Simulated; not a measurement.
# AgF6O2, PBE: a self-consistent calculation at fixed positions

Program: an electronic-structure code (development build), plane waves with its own PAW datasets. The cell is a known structure type with other elements put in, at an estimated volume. It was generated, and needn't be a real material.

## Input

Lengths are in Å, energies in eV and positions fractional. Keys for the starting density, mixing and convergence are left out.

```yaml
crystal:
  lattice:
    - [4.971112, 0.0, 0.0]
    - [1.061232, 4.910894, 0.0]
    - [0.0302, 1.002754, 4.929577]
  atoms:
    - { symbol: Ag, position: [0.0, 0.0, 0.0] }
    - { symbol: F, position: [0.08929, 0.23128, 0.68493] }
    - { symbol: F, position: [0.91071, 0.76872, 0.31507] }
    - { symbol: O, position: [0.5379, 0.57518, 0.55197] }
    - { symbol: O, position: [0.4621, 0.42482, 0.44803] }
    - { symbol: F, position: [0.22848, 0.6859, 0.90448] }
    - { symbol: F, position: [0.77152, 0.3141, 0.09552] }
    - { symbol: F, position: [0.29551, 0.05159, 0.19543] }
    - { symbol: F, position: [0.70449, 0.94841, 0.80457] }
kpoints:
  mp_grid: { grid: [4, 4, 4], shift: [0.0, 0.0, 0.0] }
magnetization:
  spin_polarized: false
scf:
  occupations: { method: fermi_dirac }
  lower_state_search: "off"
hamiltonian:
  pseudopotentials: { kind: paw }
  xc: pbe
basis:
  ecutwfc: 420
```

## Result

- Free energy: -13558.3006 eV per cell, -1506.4778 eV per atom (its zero depends on the PAW datasets)
- Energy extrapolated to zero smearing: -13558.1961 eV per cell
- Valence electrons: 73
- k-points at the start of the run: 36
- Spin: not polarised

Electrons near each atom are the smooth valence density's integral over a sphere (radii in Å: Ag 1.40, F 0.96, O 0.95). The spheres may overlap, only waves up to 11 Å⁻¹ are summed, and the values aren't ionic charges.

| Atom | Electrons |
|---|---|
| Ag 1 | 19.37 |
| F 2 | 6.62 |
| F 3 | 6.62 |
| O 4 | 6.03 |
| O 5 | 6.03 |
| F 6 | 6.62 |
| F 7 | 6.62 |
| F 8 | 6.64 |
| F 9 | 6.64 |

Long-wave Fourier components of the smooth valence density, as its integral over the cell times exp(-iG·r), in electrons:

| h k l | d, Å | Re | Im |
|---|---|---|---|
| 0 0 1 | 4.930 | 15.8 | 0.00 |
| 1 0 0 | 4.856 | 14.7 | 0.00 |
| 0 1 0 | 4.812 | 15.2 | 0.00 |
| 1 1 0 | 3.856 | 19.3 | 0.00 |
| 0 1 1 | 3.848 | 20.9 | 0.00 |
| 1 0 -1 | 3.525 | 17.0 | 0.00 |
| 1 0 1 | 3.397 | 18.5 | 0.00 |
| 1 1 1 | 3.250 | 13.6 | 0.00 |
| 0 1 -1 | 3.144 | 19.3 | 0.00 |
| 1 -1 0 | 3.102 | 17.3 | 0.00 |
| 1 1 -1 | 2.861 | 14.1 | 0.00 |
| 1 -1 -1 | 2.826 | 13.1 | 0.00 |
| 0 0 2 | 2.465 | 5.54 | 0.00 |
| 1 -1 1 | 2.462 | -23.6 | 0.00 |

This state isn't known to be the ground state.
